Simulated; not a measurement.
# H2Ta6, BLYP: a self-consistent calculation at fixed positions

Program: an electronic-structure code (development build), plane waves with its own PAW datasets. The cell is a known structure type with other elements put in, at an estimated volume. It was generated, and needn't be a real material.

## Input

Lengths are in Å, energies in eV and positions fractional. Keys for the starting density, mixing and convergence are left out.

```yaml
crystal:
  lattice:
    - [4.829264, 0.0, 0.0]
    - [0.0, 4.829264, 0.0]
    - [0.0, 0.0, 4.829264]
  atoms:
    - { symbol: H, position: [0.0, 0.0, 0.0] }
    - { symbol: H, position: [0.5, 0.5, 0.5] }
    - { symbol: Ta, position: [0.25, 0.0, 0.5] }
    - { symbol: Ta, position: [0.5, 0.75, 0.0] }
    - { symbol: Ta, position: [0.75, 0.0, 0.5] }
    - { symbol: Ta, position: [0.5, 0.25, 0.0] }
    - { symbol: Ta, position: [0.0, 0.5, 0.75] }
    - { symbol: Ta, position: [0.0, 0.5, 0.25] }
kpoints:
  mp_grid: { grid: [4, 4, 4], shift: [0.5, 0.5, 0.5] }
magnetization:
  spin_polarized: false
scf:
  occupations: { method: fermi_dirac }
  lower_state_search: "off"
hamiltonian:
  pseudopotentials: { kind: paw }
  xc: blyp
basis:
  ecutwfc: 420
```

## Result

- Free energy: -59759.7279 eV per cell, -7469.9660 eV per atom (its zero depends on the PAW datasets)
- Energy extrapolated to zero smearing: -59759.5965 eV per cell
- Valence electrons: 80
- k-points at the start of the run: 4
- Spin: not polarised

Electrons near each atom are the smooth valence density's integral over a sphere (radii in Å: H 0.66, Ta 1.40). The spheres may overlap, only waves up to 11 Å⁻¹ are summed, and the values aren't ionic charges.

| Atom | Electrons |
|---|---|
| H 1 | 0.52 |
| H 2 | 0.52 |
| Ta 3 | 11.79 |
| Ta 4 | 11.79 |
| Ta 5 | 11.79 |
| Ta 6 | 11.79 |
| Ta 7 | 11.79 |
| Ta 8 | 11.79 |

Long-wave Fourier components of the smooth valence density, as its integral over the cell times exp(-iG·r), in electrons:

| h k l | d, Å | Re | Im |
|---|---|---|---|
| 0 1 1 | 3.415 | -13.9 | 0.00 |
| 0 1 -1 | 3.415 | -13.9 | 0.00 |
| 1 0 1 | 3.415 | -13.9 | 0.00 |
| 1 0 -1 | 3.415 | -13.9 | 0.00 |
| 1 1 0 | 3.415 | -13.9 | 0.00 |
| 1 -1 0 | 3.415 | -13.9 | 0.00 |
| 0 0 2 | 2.415 | 11.1 | 0.00 |
| 0 2 0 | 2.415 | 11.1 | 0.00 |
| 2 0 0 | 2.415 | 11.1 | 0.00 |
| 0 1 2 | 2.160 | 16.0 | 0.00 |
| 0 1 -2 | 2.160 | 16.0 | 0.00 |
| 0 2 1 | 2.160 | -16.0 | 0.00 |
| 0 2 -1 | 2.160 | -16.0 | 0.00 |
| 1 0 2 | 2.160 | -16.0 | 0.00 |

This state isn't known to be the ground state.
